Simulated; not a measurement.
# PO6, PBE: a self-consistent calculation at fixed positions

Program: an electronic-structure code (development build), plane waves with its own PAW datasets. The system is an isolated atom, molecule or cluster in a periodic box.

## Input

Lengths are in Å, energies in eV and positions fractional. Keys for the starting density, mixing and convergence are left out.

```yaml
crystal:
  lattice:
    - [10.093051, 0.0, 0.0]
    - [0.0, 9.955668, 0.0]
    - [0.0, 0.0, 10.007089]
  atoms:
    - { symbol: P, position: [0.50079313, 0.500144753, 0.501158445] }
    - { symbol: O, position: [0.458203178, 0.634678946, 0.532865916] }
    - { symbol: O, position: [0.360348447, 0.464062068, 0.473006076] }
    - { symbol: O, position: [0.541613825, 0.365321054, 0.464451134] }
    - { symbol: O, position: [0.639651553, 0.532810479, 0.526919359] }
    - { symbol: O, position: [0.485208455, 0.458296406, 0.636556139] }
    - { symbol: O, position: [0.519028246, 0.538727959, 0.363443861] }
kpoints:
  mp_grid: { grid: [1, 1, 1], shift: [0.0, 0.0, 0.0] }
magnetization:
  spin_polarized: false
scf:
  occupations: { method: fermi_dirac, width: 0.083 }
  lower_state_search: "off"
hamiltonian:
  pseudopotentials: { kind: paw }
  xc: pbe
basis:
  ecutwfc: 420
```

## Result

- Free energy: -4138.4806 eV per cell, -591.2115 eV per atom (its zero depends on the PAW datasets)
- Energy extrapolated to zero smearing: -4138.3553 eV per cell
- Valence electrons: 41
- k-points at the start of the run: 1
- Spin: not polarised

Electrons near each atom are the smooth valence density's integral over a sphere (radii in Å: P 1.39, O 0.95). The spheres may overlap, only waves up to 11 Å⁻¹ are summed, and the values aren't ionic charges.

| Atom | Electrons |
|---|---|
| P 1 | 15.80 |
| O 2 | 5.71 |
| O 3 | 5.63 |
| O 4 | 5.69 |
| O 5 | 5.67 |
| O 6 | 5.73 |
| O 7 | 5.70 |

Long-wave Fourier components of the smooth valence density, as its integral over the cell times exp(-iG·r), in electrons:

| h k l | d, Å | Re | Im |
|---|---|---|---|
| 1 0 0 | 10.093 | -34.7 | 0.17 |
| 0 0 1 | 10.007 | -34.9 | -0.06 |
| 0 1 0 | 9.956 | -34.8 | -0.21 |
| 1 0 1 | 7.106 | 29.1 | -0.06 |
| 1 0 -1 | 7.106 | 29.0 | -0.15 |
| 1 1 0 | 7.088 | 29.1 | -0.01 |
| 1 -1 0 | 7.088 | 29.0 | -0.35 |
| 0 1 1 | 7.058 | 29.2 | 0.19 |
| 0 1 -1 | 7.058 | 29.3 | 0.10 |
| 1 1 1 | 5.784 | -24.1 | 0.00 |
| 1 1 -1 | 5.784 | -24.1 | 0.03 |
| 1 -1 1 | 5.784 | -23.6 | 0.18 |
| 1 -1 -1 | 5.784 | -24.1 | 0.28 |
| 2 0 0 | 5.046 | 20.9 | -0.29 |

This state isn't known to be the ground state.
